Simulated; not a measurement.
# Cs4Sb4Fe4, RPBE: a self-consistent calculation at fixed positions

Program: an electronic-structure code (development build), plane waves with its own PAW datasets. The cell is a known structure type with other elements put in, at an estimated volume. It was generated, and needn't be a real material.

## Input

Lengths are in Å, energies in eV and positions fractional. Keys for the starting density, mixing and convergence are left out.

```yaml
crystal:
  lattice:
    - [7.417916, 0.0, 0.0]
    - [0.0, 7.417916, 0.0]
    - [0.0, 0.0, 7.417916]
  atoms:
    - { symbol: Cs, position: [0.0, 0.0, 0.0] }
    - { symbol: Cs, position: [0.5, 0.0, 0.5] }
    - { symbol: Cs, position: [0.5, 0.5, 0.0] }
    - { symbol: Cs, position: [0.0, 0.5, 0.5] }
    - { symbol: Sb, position: [0.374, 0.374, 0.374] }
    - { symbol: Sb, position: [0.126, 0.626, 0.874] }
    - { symbol: Sb, position: [0.874, 0.126, 0.626] }
    - { symbol: Sb, position: [0.626, 0.874, 0.126] }
    - { symbol: Fe, position: [0.62, 0.62, 0.62] }
    - { symbol: Fe, position: [0.88, 0.38, 0.12] }
    - { symbol: Fe, position: [0.12, 0.88, 0.38] }
    - { symbol: Fe, position: [0.38, 0.12, 0.88] }
kpoints:
  mp_grid: { grid: [3, 3, 3], shift: [0.5, 0.5, 0.5] }
magnetization:
  spin_polarized: false
scf:
  occupations: { method: fermi_dirac }
  lower_state_search: "off"
hamiltonian:
  pseudopotentials: { kind: paw }
  xc: rpbe
basis:
  ecutwfc: 420
```

## Result

- Free energy: -66608.6910 eV per cell, -5550.7243 eV per atom (its zero depends on the PAW datasets)
- Energy extrapolated to zero smearing: -66607.9098 eV per cell
- Valence electrons: 160
- k-points at the start of the run: 4
- Spin: not polarised

Electrons near each atom are the smooth valence density's integral over a sphere (radii in Å: Cs 1.40, Sb 1.40, Fe 1.40). The spheres may overlap, only waves up to 11 Å⁻¹ are summed, and the values aren't ionic charges.

| Atom | Electrons |
|---|---|
| Cs 1 | 6.79 |
| Cs 2 | 6.79 |
| Cs 3 | 6.79 |
| Cs 4 | 6.79 |
| Sb 5 | 13.01 |
| Sb 6 | 13.01 |
| Sb 7 | 13.01 |
| Sb 8 | 13.01 |
| Fe 9 | 14.95 |
| Fe 10 | 14.95 |
| Fe 11 | 14.95 |
| Fe 12 | 14.95 |

Long-wave Fourier components of the smooth valence density, as its integral over the cell times exp(-iG·r), in electrons:

| h k l | d, Å | Re | Im |
|---|---|---|---|
| 0 1 1 | 5.245 | 0.00 | -3.53 |
| 0 1 -1 | 5.245 | 0.00 | -3.53 |
| 1 0 1 | 5.245 | 0.00 | -3.53 |
| 1 0 -1 | 5.245 | 0.00 | 3.53 |
| 1 1 0 | 5.245 | 0.00 | -3.53 |
| 1 -1 0 | 5.245 | 0.00 | -3.53 |
| 1 1 1 | 4.283 | -16.3 | -0.84 |
| 1 1 -1 | 4.283 | -16.3 | 0.84 |
| 1 -1 1 | 4.283 | -16.3 | 0.84 |
| 1 -1 -1 | 4.283 | -16.3 | -0.84 |
| 0 0 2 | 3.709 | 19.6 | 0.00 |
| 0 2 0 | 3.709 | 19.6 | 0.00 |
| 2 0 0 | 3.709 | 19.6 | 0.00 |
| 0 1 2 | 3.317 | 0.00 | 8.12 |

This state isn't known to be the ground state.
